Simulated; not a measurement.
# Zr2Si4, a composed functional: a self-consistent calculation at fixed positions

Program: an electronic-structure code (development build), plane waves with its own PAW datasets. The cell is a known structure type with other elements put in, at an estimated volume. It was generated, and needn't be a real material.

## Input

Lengths are in Å, energies in eV and positions fractional. Keys for the starting density, mixing and convergence are left out.

```yaml
crystal:
  lattice:
    - [0.0, 4.031745, 0.0]
    - [4.031745, 0.0, 0.0]
    - [2.015872, 2.015872, -6.300227]
  atoms:
    - { symbol: Zr, position: [0.875, 0.125, 0.75] }
    - { symbol: Zr, position: [0.125, 0.875, 0.25] }
    - { symbol: Si, position: [0.54103, 0.29103, 0.41794] }
    - { symbol: Si, position: [0.29103, 0.54103, 0.91794] }
    - { symbol: Si, position: [0.45897, 0.70897, 0.58206] }
    - { symbol: Si, position: [0.70897, 0.45897, 0.08206] }
kpoints:
  mp_grid: { grid: [3, 3, 2], shift: [0, 0, 0] }
magnetization:
  spin_polarized: false
scf:
  occupations: { method: gaussian, width: 0.1184 }
hamiltonian:
  pseudopotentials: { kind: paw }
  xc: { exchange: pbe, correlation: pbe, exx: { coeff: 0.408 } }
basis:
  ecutwfc: 420
```

## Result

The hybrid ran on the mesh above. Its free energy and density were then corrected to a 5×5×3 mesh, by adding the change that a PBE run showed between the two meshes.

- Free energy: -10922.0975 eV per cell, -1820.3496 eV per atom (its zero depends on the PAW datasets)
- Valence electrons: 40
- k-points at the start of the run: 8
- Spin: not polarised

Electrons near each atom are the smooth valence density's integral over a sphere (radii in Å: Zr 1.40, Si 1.40). The spheres may overlap, only waves up to 11 Å⁻¹ are summed, and the values aren't ionic charges.

| Atom | Electrons |
|---|---|
| Zr 1 | 9.87 |
| Zr 2 | 9.87 |
| Si 3 | 3.98 |
| Si 4 | 3.98 |
| Si 5 | 3.98 |
| Si 6 | 3.98 |

Long-wave Fourier components of the smooth valence density, as its integral over the cell times exp(-iG·r), in electrons:

| h k l | d, Å | Re | Im |
|---|---|---|---|
| 0 1 0 | 3.840 | 5.99 | 0.00 |
| 0 1 1 | 3.840 | 6.00 | 0.00 |
| 1 0 0 | 3.840 | 5.99 | 0.00 |
| 1 0 1 | 3.840 | -6.00 | 0.00 |
| 0 0 2 | 3.150 | -9.70 | 0.00 |
| 0 1 2 | 2.909 | -7.88 | 0.00 |
| 0 1 -1 | 2.909 | -7.88 | 0.00 |
| 1 0 2 | 2.909 | -7.88 | 0.00 |
| 1 0 -1 | 2.909 | 7.88 | 0.00 |
| 1 1 0 | 2.597 | 10.9 | 0.00 |
| 1 1 2 | 2.597 | -10.9 | 0.00 |
| 1 -1 1 | 2.597 | -10.9 | 0.00 |
| 1 -1 -1 | 2.597 | 10.9 | 0.00 |
| 0 1 3 | 2.137 | -5.17 | 0.00 |

This state isn't known to be the ground state.
